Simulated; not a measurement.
# Na4Lu2Sn8, a composed functional: a self-consistent calculation at fixed positions

Program: an electronic-structure code (development build), plane waves with its own PAW datasets. The cell is a known structure type with other elements put in, at an estimated volume. It was generated, and needn't be a real material.

## Input

Lengths are in Å, energies in eV and positions fractional. Keys for the starting density, mixing and convergence are left out.

```yaml
crystal:
  lattice:
    - [0.0, 6.583298, 0.0]
    - [9.338856, -3.291649, 0.0]
    - [0.448681, 0.0, -6.522763]
  atoms:
    - { symbol: Na, position: [0.1994, 0.5962, 0.1999] }
    - { symbol: Na, position: [0.6032, 0.4038, 0.3001] }
    - { symbol: Na, position: [0.8006, 0.4038, 0.8001] }
    - { symbol: Na, position: [0.3968, 0.5962, 0.6999] }
    - { symbol: Lu, position: [0.7786, 0.0, 0.75] }
    - { symbol: Lu, position: [0.2214, 0.0, 0.25] }
    - { symbol: Sn, position: [0.21534, 0.8451, 0.77201] }
    - { symbol: Sn, position: [0.37024, 0.1549, 0.72799] }
    - { symbol: Sn, position: [0.78466, 0.1549, 0.22799] }
    - { symbol: Sn, position: [0.62976, 0.8451, 0.27201] }
    - { symbol: Sn, position: [0.82875, 0.69582, 0.01422] }
    - { symbol: Sn, position: [0.13293, 0.30418, 0.48578] }
    - { symbol: Sn, position: [0.17125, 0.30418, 0.98578] }
    - { symbol: Sn, position: [0.86707, 0.69582, 0.51422] }
kpoints:
  mp_grid: { grid: [3, 2, 3], shift: [0.0, 0.0, 0.5] }
magnetization:
  spin_polarized: false
scf:
  occupations: { method: methfessel_paxton, width: 0.0121 }
  lower_state_search: "off"
hamiltonian:
  pseudopotentials: { kind: paw }
  xc: { exchange: r2scan, correlation: pbesol }
basis:
  ecutwfc: 500
```

## Result

- Free energy: -83856.9310 eV per cell, -5989.7808 eV per atom (its zero depends on the PAW datasets)
- Energy extrapolated to zero smearing: -83856.9310 eV per cell
- Valence electrons: 198
- k-points at the start of the run: 10
- Spin: not polarised

Electrons near each atom are the smooth valence density's integral over a sphere (radii in Å: Na 1.40, Lu 1.40, Sn 1.40). The spheres may overlap, only waves up to 11 Å⁻¹ are summed, and the values aren't ionic charges.

| Atom | Electrons |
|---|---|
| Na 1 | 8.25 |
| Na 2 | 8.25 |
| Na 3 | 8.25 |
| Na 4 | 8.25 |
| Lu 5 | 22.59 |
| Lu 6 | 22.59 |
| Sn 7 | 12.26 |
| Sn 8 | 12.26 |
| Sn 9 | 12.26 |
| Sn 10 | 12.26 |
| Sn 11 | 12.27 |
| Sn 12 | 12.27 |
| Sn 13 | 12.27 |
| Sn 14 | 12.27 |

Long-wave Fourier components of the smooth valence density, as its integral over the cell times exp(-iG·r), in electrons:

| h k l | d, Å | Re | Im |
|---|---|---|---|
| 0 1 0 | 9.317 | 31.2 | 0.00 |
| 1 0 0 | 6.207 | 16.4 | 0.00 |
| 1 -1 0 | 6.207 | 16.4 | 0.00 |
| 0 2 0 | 4.658 | 2.23 | 0.00 |
| 1 0 1 | 4.549 | -5.23 | 0.00 |
| 1 -1 -1 | 4.549 | 5.23 | 0.00 |
| 1 1 0 | 4.518 | -15.6 | 0.00 |
| 1 -2 0 | 4.518 | -15.6 | 0.00 |
| 1 0 -1 | 4.446 | 12.6 | 0.00 |
| 1 -1 1 | 4.446 | -12.6 | 0.00 |
| 1 1 1 | 3.804 | -20.6 | 0.00 |
| 1 -2 -1 | 3.804 | 20.6 | 0.00 |
| 1 1 -1 | 3.630 | 21.4 | 0.00 |
| 1 -2 1 | 3.630 | -21.4 | 0.00 |

This state isn't known to be the ground state.
